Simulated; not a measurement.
# Al4Cu2Mg2, PBE: a self-consistent calculation at fixed positions

Program: an electronic-structure code (development build), plane waves with its own PAW datasets. The cell is strained, with displaced atoms. It was generated, and needn't be a real material.

## Input

Lengths are in Å, energies in eV and positions fractional. Keys for the starting density, mixing and convergence are left out.

```yaml
crystal:
  lattice:
    - [3.922061, -0.04347, 0.028185]
    - [2.011225, -4.739525, 0.03393]
    - [-0.050049, 0.030506, -7.192193]
  atoms:
    - { symbol: Al, position: [0.344216, 0.274502, 0.960222] }
    - { symbol: Al, position: [0.647628, 0.711596, 0.417539] }
    - { symbol: Al, position: [0.611454, 0.723576, 0.067779] }
    - { symbol: Al, position: [0.390901, 0.28337, 0.523803] }
    - { symbol: Cu, position: [0.768813, 0.399738, 0.734196] }
    - { symbol: Cu, position: [0.237595, 0.585144, 0.227198] }
    - { symbol: Mg, position: [0.095835, 0.912877, 0.758866] }
    - { symbol: Mg, position: [0.958519, 0.122681, 0.286092] }
kpoints:
  mp_grid: { grid: [5, 4, 3], shift: [0.5, 0.0, 0.0] }
magnetization:
  spin_polarized: false
scf:
  occupations: { method: fermi_dirac }
  lower_state_search: "off"
hamiltonian:
  pseudopotentials: { kind: paw }
  xc: pbe
basis:
  ecutwfc: 420
```

## Result

- Free energy: -19248.1039 eV per cell, -2406.0130 eV per atom (its zero depends on the PAW datasets)
- Energy extrapolated to zero smearing: -19248.0703 eV per cell
- Valence electrons: 70
- k-points at the start of the run: 31
- Spin: not polarised

Electrons near each atom are the smooth valence density's integral over a sphere (radii in Å: Al 1.40, Cu 1.40, Mg 1.40). The spheres may overlap, only waves up to 11 Å⁻¹ are summed, and the values aren't ionic charges.

| Atom | Electrons |
|---|---|
| Al 1 | 2.13 |
| Al 2 | 2.25 |
| Al 3 | 2.32 |
| Al 4 | 2.20 |
| Cu 5 | 18.72 |
| Cu 6 | 19.05 |
| Mg 7 | 9.00 |
| Mg 8 | 9.06 |

Long-wave Fourier components of the smooth valence density, as the integral over the cell of the density times exp(-iG·r), in electrons:

| h k l | d, Å | Re | Im |
|---|---|---|---|
| 0 0 1 | 7.191 | -0.72 | -0.87 |
| 0 1 0 | 4.717 | -16.2 | -2.84 |
| 0 1 -1 | 3.959 | -11.2 | 1.55 |
| 0 1 1 | 3.929 | 8.22 | 5.82 |
| 1 1 0 | 3.649 | 26.8 | -3.90 |
| 0 0 2 | 3.596 | -42.1 | -3.02 |
| 1 0 0 | 3.593 | 14.1 | -2.44 |
| 1 1 -1 | 3.276 | -23.7 | 1.73 |
| 1 1 1 | 3.233 | 21.7 | 5.81 |
| 1 0 -1 | 3.227 | 21.9 | -4.52 |
| 1 0 1 | 3.202 | -24.3 | -4.48 |
| 0 1 -2 | 2.871 | 10.3 | -6.85 |
| 0 1 2 | 2.848 | 14.6 | 10.3 |
| 1 1 -2 | 2.582 | -26.8 | 3.14 |

This state isn't known to be the ground state.
